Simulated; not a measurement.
# Ir4Lu4Ge4, a composed functional: a self-consistent calculation at fixed positions

Program: an electronic-structure code (development build), plane waves with its own PAW datasets. The cell matches entry 1537052 of the Crystallography Open Database, at 1.025 times its volume per atom.

## Input

Lengths are in Å, energies in eV and positions fractional. Keys for the starting density, mixing and convergence are left out.

```yaml
crystal:
  lattice:
    - [6.735317, 0.0, 0.0]
    - [0.0, 4.235658, 0.0]
    - [0.0, 0.0, 7.605333]
  atoms:
    - { symbol: Ir, position: [0.338, 0.25, 0.43821] }
    - { symbol: Ir, position: [0.162, 0.75, 0.93821] }
    - { symbol: Ir, position: [0.838, 0.25, 0.06179] }
    - { symbol: Ir, position: [0.662, 0.75, 0.56179] }
    - { symbol: Lu, position: [0.9902, 0.25, 0.6899] }
    - { symbol: Lu, position: [0.5098, 0.75, 0.1899] }
    - { symbol: Lu, position: [0.4902, 0.25, 0.8101] }
    - { symbol: Lu, position: [0.0098, 0.75, 0.3101] }
    - { symbol: Ge, position: [0.2118, 0.25, 0.1152] }
    - { symbol: Ge, position: [0.2882, 0.75, 0.6152] }
    - { symbol: Ge, position: [0.7118, 0.25, 0.3848] }
    - { symbol: Ge, position: [0.7882, 0.75, 0.8848] }
kpoints:
  mp_grid: { grid: [3, 4, 3], shift: [0.5, 0.5, 0.5] }
magnetization:
  spin_polarized: false
scf:
  occupations: { method: fermi_dirac, width: 0.06 }
  lower_state_search: "off"
hamiltonian:
  pseudopotentials: { kind: paw }
  xc: { exchange: r2scan, correlation: pbe }
basis:
  ecutwfc: 500
```

## Result

- Free energy: -123974.0474 eV per cell, -10331.1706 eV per atom (its zero depends on the PAW datasets)
- Energy extrapolated to zero smearing: -123974.0178 eV per cell
- Valence electrons: 224
- k-points at the start of the run: 8
- Spin: not polarised

Electrons near each atom are the smooth valence density's integral over a sphere (radii in Å: Ir 1.40, Lu 1.40, Ge 1.40). The spheres may overlap, only waves up to 11 Å⁻¹ are summed, and the values aren't ionic charges.

| Atom | Electrons |
|---|---|
| Ir 1 | 16.15 |
| Ir 2 | 16.15 |
| Ir 3 | 16.15 |
| Ir 4 | 16.15 |
| Lu 5 | 22.87 |
| Lu 6 | 22.87 |
| Lu 7 | 22.87 |
| Lu 8 | 22.87 |
| Ge 9 | 13.33 |
| Ge 10 | 13.33 |
| Ge 11 | 13.33 |
| Ge 12 | 13.33 |

Long-wave Fourier components of the smooth valence density, as its integral over the cell times exp(-iG·r), in electrons:

| h k l | d, Å | Re | Im |
|---|---|---|---|
| 1 0 1 | 5.042 | 4.24 | 0.00 |
| 1 0 -1 | 5.042 | 4.24 | 0.00 |
| 0 0 2 | 3.803 | -16.5 | 0.00 |
| 0 1 1 | 3.700 | 24.5 | 0.00 |
| 0 1 -1 | 3.700 | -24.5 | 0.00 |
| 2 0 0 | 3.368 | 15.9 | 0.00 |
| 1 0 2 | 3.311 | -10.2 | 0.00 |
| 1 0 -2 | 3.311 | 10.2 | 0.00 |
| 1 1 1 | 3.243 | 2.94 | 0.00 |
| 1 1 -1 | 3.243 | 2.94 | 0.00 |
| 1 -1 1 | 3.243 | -2.94 | 0.00 |
| 1 -1 -1 | 3.243 | -2.94 | 0.00 |
| 2 0 1 | 3.079 | -6.14 | 0.00 |
| 2 0 -1 | 3.079 | 6.14 | 0.00 |

This state isn't known to be the ground state.
